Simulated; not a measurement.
# Sc2Cd6, PBE with spin-orbit coupling: a self-consistent calculation at fixed positions

Program: an electronic-structure code (development build), plane waves with its own PAW datasets. The cell matches entry 1525206 of the Crystallography Open Database, at 1.044 times its volume per atom.

## Input

Lengths are in Å, energies in eV and positions fractional. Keys for the starting density, mixing and convergence are left out.

```yaml
crystal:
  lattice:
    - [3.210356, 5.5605, 0.0]
    - [-3.210356, 5.5605, 0.0]
    - [0.0, 0.0, 4.922546]
  atoms:
    - { symbol: Sc, position: [0.3333, 0.3334, 0.25] }
    - { symbol: Sc, position: [0.6666, 0.6667, 0.75] }
    - { symbol: Cd, position: [0.833, 0.833, 0.25] }
    - { symbol: Cd, position: [0.167, 0.666, 0.75] }
    - { symbol: Cd, position: [0.334, 0.833, 0.25] }
    - { symbol: Cd, position: [0.167, 0.167, 0.75] }
    - { symbol: Cd, position: [0.833, 0.334, 0.25] }
    - { symbol: Cd, position: [0.666, 0.167, 0.75] }
kpoints:
  mp_grid: { grid: [3, 3, 4], shift: [0.0, 0.0, 0.0] }
magnetization:
  noncollinear: true
  spin_orbit: true
scf:
  occupations: { method: fermi_dirac }
hamiltonian:
  pseudopotentials: { kind: paw_fr }
  xc: pbe
basis:
  ecutwfc: 420
```

## Result

- Free energy: -53816.5130 eV per cell, -6727.0641 eV per atom (its zero depends on the PAW datasets)
- Energy extrapolated to zero smearing: -53816.4349 eV per cell
- Valence electrons: 142
- k-points at the start of the run: 12
- Spin: spinor wavefunctions, with every site's spin moment under 0.01 μB

Electrons near each atom are the smooth valence density's integral over a sphere (radii in Å: Sc 1.40, Cd 1.40). The spheres may overlap, only waves up to 11 Å⁻¹ are summed, and the values aren't ionic charges.

| Atom | Electrons |
|---|---|
| Sc 1 | 9.41 |
| Sc 2 | 9.41 |
| Cd 3 | 18.78 |
| Cd 4 | 18.78 |
| Cd 5 | 18.78 |
| Cd 6 | 18.78 |
| Cd 7 | 18.78 |
| Cd 8 | 18.78 |

Long-wave Fourier components of the smooth valence density, as its integral over the cell times exp(-iG·r), in electrons:

| h k l | d, Å | Re | Im |
|---|---|---|---|
| 1 1 0 | 5.561 | 8.26 | 0.00 |
| 0 1 0 | 5.561 | 8.25 | 0.00 |
| 1 0 0 | 5.561 | 8.25 | 0.00 |
| 1 1 1 | 3.686 | -13.7 | 0.00 |
| 1 1 -1 | 3.686 | 13.7 | 0.00 |
| 0 1 1 | 3.686 | 13.7 | 0.00 |
| 0 1 -1 | 3.686 | -13.7 | 0.00 |
| 1 0 1 | 3.686 | 13.7 | 0.00 |
| 1 0 -1 | 3.686 | -13.7 | 0.00 |
| 1 2 0 | 3.210 | -15.0 | 0.00 |
| 2 1 0 | 3.210 | -15.0 | 0.00 |
| 1 -1 0 | 3.210 | -15.0 | 0.01 |
| 2 2 0 | 2.780 | -44.0 | 0.00 |
| 0 2 0 | 2.780 | -44.0 | 0.00 |

This state isn't known to be the ground state.
